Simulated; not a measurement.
# GeH4, PBE: a self-consistent calculation at fixed positions

Program: an electronic-structure code (development build), plane waves with its own PAW datasets. The system is an isolated atom, molecule or cluster in a periodic box.

## Input

Lengths are in Å, energies in eV and positions fractional. Keys for the starting density, mixing and convergence are left out.

```yaml
crystal:
  lattice:
    - [9.973166, 0.0, 0.0]
    - [0.0, 9.865563, 0.0]
    - [0.0, 0.0, 10.103996]
  atoms:
    - { symbol: Ge, position: [0.47150931, 0.517753656, 0.490353924] }
    - { symbol: H, position: [0.485363688, 0.604665611, 0.61399469] }
    - { symbol: H, position: [0.391069016, 0.395334389, 0.522423423] }
    - { symbol: H, position: [0.608930984, 0.478380858, 0.44074621] }
    - { symbol: H, position: [0.39905498, 0.598208411, 0.38600531] }
kpoints:
  mp_grid: { grid: [1, 1, 1], shift: [0.0, 0.0, 0.0] }
magnetization:
  spin_polarized: true
scf:
  occupations: { method: fermi_dirac, width: 0.0196 }
hamiltonian:
  pseudopotentials: { kind: paw }
  xc: pbe
total_charge: 1
basis:
  ecutwfc: 420
```

## Result

- Free energy: -4348.2445 eV per cell, -869.6489 eV per atom (its zero depends on the PAW datasets)
- Energy extrapolated to zero smearing: -4348.2368 eV per cell
- Valence electrons: 17
- k-points at the start of the run: 1
- Spin: collinear
- Total spin moment of the cell: about 1.0 μB

Electrons near each atom are the smooth valence density's integral over a sphere (radii in Å: Ge 1.40, H 0.66). The spheres may overlap, only waves up to 11 Å⁻¹ are summed, and the values aren't ionic charges. The spin moments are the program's own, from other spheres that don't overlap.

| Atom | Electrons | Spin moment, μB |
|---|---|---|
| Ge 1 | 13.48 | 0.03 |
| H 2 | 0.62 | 0.14 |
| H 3 | 0.66 | 0.10 |
| H 4 | 0.63 | 0.11 |
| H 5 | 0.63 | 0.12 |

Long-wave Fourier components of the smooth valence density, as its integral over the cell times exp(-iG·r), in electrons:

| h k l | d, Å | Re | Im |
|---|---|---|---|
| 0 0 1 | 10.104 | -15.9 | -0.98 |
| 1 0 0 | 9.973 | -15.6 | -2.90 |
| 0 1 0 | 9.866 | -15.8 | 1.81 |
| 1 0 1 | 7.098 | 14.5 | 3.49 |
| 1 0 -1 | 7.098 | 14.8 | 1.89 |
| 0 1 1 | 7.059 | 15.0 | -0.56 |
| 0 1 -1 | 7.059 | 14.8 | -2.51 |
| 1 1 0 | 7.014 | 14.9 | 0.82 |
| 1 -1 0 | 7.014 | 14.3 | 4.36 |
| 1 1 1 | 5.762 | -14.0 | -1.94 |
| 1 1 -1 | 5.762 | -14.1 | 0.13 |
| 1 -1 1 | 5.762 | -13.4 | -4.53 |
| 1 -1 -1 | 5.762 | -13.8 | -3.36 |
| 0 0 2 | 5.052 | 13.3 | 1.74 |

This state isn't known to be the ground state.
